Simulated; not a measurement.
# MoCu3, LDA: a self-consistent calculation at fixed positions

Program: an electronic-structure code (development build), plane waves with its own PAW datasets. The cell is a known structure type with other elements put in, at an estimated volume. It was generated, and needn't be a real material.

## Input

Lengths are in Å, energies in eV and positions fractional. Keys for the starting density, mixing and convergence are left out.

```yaml
crystal:
  lattice:
    - [3.794779, 0.0, 0.0]
    - [0.0, 3.794779, 0.0]
    - [0.0, 0.0, 3.794779]
  atoms:
    - { symbol: Mo, position: [0.0, 0.0, 0.0] }
    - { symbol: Cu, position: [0.0, 0.5, 0.5] }
    - { symbol: Cu, position: [0.5, 0.0, 0.5] }
    - { symbol: Cu, position: [0.5, 0.5, 0.0] }
kpoints:
  mp_grid: { grid: [5, 5, 5], shift: [0.5, 0.5, 0.5] }
magnetization:
  spin_polarized: false
scf:
  occupations: { method: gaussian, width: 0.2313 }
  lower_state_search: "off"
hamiltonian:
  pseudopotentials: { kind: paw }
  xc: lda
basis:
  ecutwfc: 420
```

## Result

- Free energy: -24507.7697 eV per cell, -6126.9424 eV per atom (its zero depends on the PAW datasets)
- Energy extrapolated to zero smearing: -24507.6625 eV per cell
- Valence electrons: 71
- k-points at the start of the run: 10
- Spin: not polarised

Electrons near each atom are the smooth valence density's integral over a sphere (radii in Å: Mo 1.40, Cu 1.40). The spheres may overlap, only waves up to 11 Å⁻¹ are summed, and the values aren't ionic charges.

| Atom | Electrons |
|---|---|
| Mo 1 | 12.66 |
| Cu 2 | 18.83 |
| Cu 3 | 18.83 |
| Cu 4 | 18.83 |

Long-wave Fourier components of the smooth valence density, as its integral over the cell times exp(-iG·r), in electrons:

| h k l | d, Å | Re | Im |
|---|---|---|---|
| 0 0 1 | 3.795 | -6.51 | 0.00 |
| 0 1 0 | 3.795 | -6.51 | 0.00 |
| 1 0 0 | 3.795 | -6.51 | 0.00 |
| 0 1 1 | 2.683 | -7.03 | 0.00 |
| 0 1 -1 | 2.683 | -7.03 | 0.00 |
| 1 0 1 | 2.683 | -7.03 | 0.00 |
| 1 0 -1 | 2.683 | -7.03 | 0.00 |
| 1 1 0 | 2.683 | -7.03 | 0.00 |
| 1 -1 0 | 2.683 | -7.03 | 0.00 |
| 1 1 1 | 2.191 | 41.4 | 0.00 |
| 1 1 -1 | 2.191 | 41.4 | 0.00 |
| 1 -1 1 | 2.191 | 41.4 | 0.00 |
| 1 -1 -1 | 2.191 | 41.4 | 0.00 |
| 0 0 2 | 1.897 | 36.5 | 0.00 |

This state isn't known to be the ground state.
